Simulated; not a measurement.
# Au2Tl2Cl8, PBE: a self-consistent calculation at fixed positions

Program: an electronic-structure code (development build), plane waves with its own PAW datasets. The cell is strained, with displaced atoms. It was generated, and needn't be a real material.

## Input

Lengths are in Å, energies in eV and positions fractional. Keys for the starting density, mixing and convergence are left out.

```yaml
crystal:
  lattice:
    - [0.048398, 5.720905, 0.150203]
    - [6.021298, -2.809363, -0.232221]
    - [2.235422, -0.227249, -9.385328]
  atoms:
    - { symbol: Au, position: [0.998004, 0.509143, 0.496551] }
    - { symbol: Au, position: [0.452233, 0.456155, 0.012543] }
    - { symbol: Tl, position: [0.238938, 0.013611, 0.752112] }
    - { symbol: Tl, position: [0.766519, 0.996894, 0.267362] }
    - { symbol: Cl, position: [0.801341, 0.127255, 0.564849] }
    - { symbol: Cl, position: [0.68235, 0.892828, 0.906913] }
    - { symbol: Cl, position: [0.205924, 0.870159, 0.432703] }
    - { symbol: Cl, position: [0.350981, 0.14218, 0.071535] }
    - { symbol: Cl, position: [0.731891, 0.552786, 0.644025] }
    - { symbol: Cl, position: [0.213404, 0.469772, 0.845713] }
    - { symbol: Cl, position: [0.286581, 0.442142, 0.343003] }
    - { symbol: Cl, position: [0.800662, 0.540098, 0.134511] }
kpoints:
  mp_grid: { grid: [4, 3, 2], shift: [0.0, 0.0, 0.0] }
magnetization:
  spin_polarized: false
scf:
  occupations: { method: fermi_dirac }
  lower_state_search: "off"
hamiltonian:
  pseudopotentials: { kind: paw }
  xc: pbe
basis:
  ecutwfc: 420
```

## Result

- Free energy: -57825.5999 eV per cell, -4818.8000 eV per atom (its zero depends on the PAW datasets)
- Energy extrapolated to zero smearing: -57825.5985 eV per cell
- Valence electrons: 120
- k-points at the start of the run: 14
- Spin: not polarised

Electrons near each atom are the smooth valence density's integral over a sphere (radii in Å: Au 1.40, Tl 1.40, Cl 1.28). The spheres may overlap, only waves up to 11 Å⁻¹ are summed, and the values aren't ionic charges.

| Atom | Electrons |
|---|---|
| Au 1 | 18.14 |
| Au 2 | 18.86 |
| Tl 3 | 11.10 |
| Tl 4 | 11.10 |
| Cl 5 | 6.29 |
| Cl 6 | 6.16 |
| Cl 7 | 6.40 |
| Cl 8 | 7.06 |
| Cl 9 | 6.20 |
| Cl 10 | 6.47 |
| Cl 11 | 6.12 |
| Cl 12 | 6.31 |

Long-wave Fourier components of the smooth valence density, as its integral over the cell times exp(-iG·r), in electrons:

| h k l | d, Å | Re | Im |
|---|---|---|---|
| 0 0 1 | 9.314 | -1.42 | -0.84 |
| 0 1 0 | 5.843 | -16.9 | -4.86 |
| 0 1 1 | 5.648 | -2.19 | -3.77 |
| 1 0 0 | 5.194 | 1.31 | -3.88 |
| 1 -1 0 | 5.075 | 5.09 | -0.80 |
| 1 -1 -1 | 4.788 | 24.5 | 0.70 |
| 1 0 1 | 4.670 | -24.5 | -4.51 |
| 0 0 2 | 4.657 | 17.7 | 0.96 |
| 0 1 -1 | 4.459 | -0.12 | -7.67 |
| 1 0 -1 | 4.413 | -42.9 | -6.31 |
| 0 1 2 | 4.209 | -39.4 | 2.25 |
| 1 -1 1 | 4.186 | 40.8 | -0.98 |
| 1 -1 -2 | 3.740 | 13.6 | -0.85 |
| 1 0 2 | 3.588 | 12.4 | -0.23 |

This state isn't known to be the ground state.
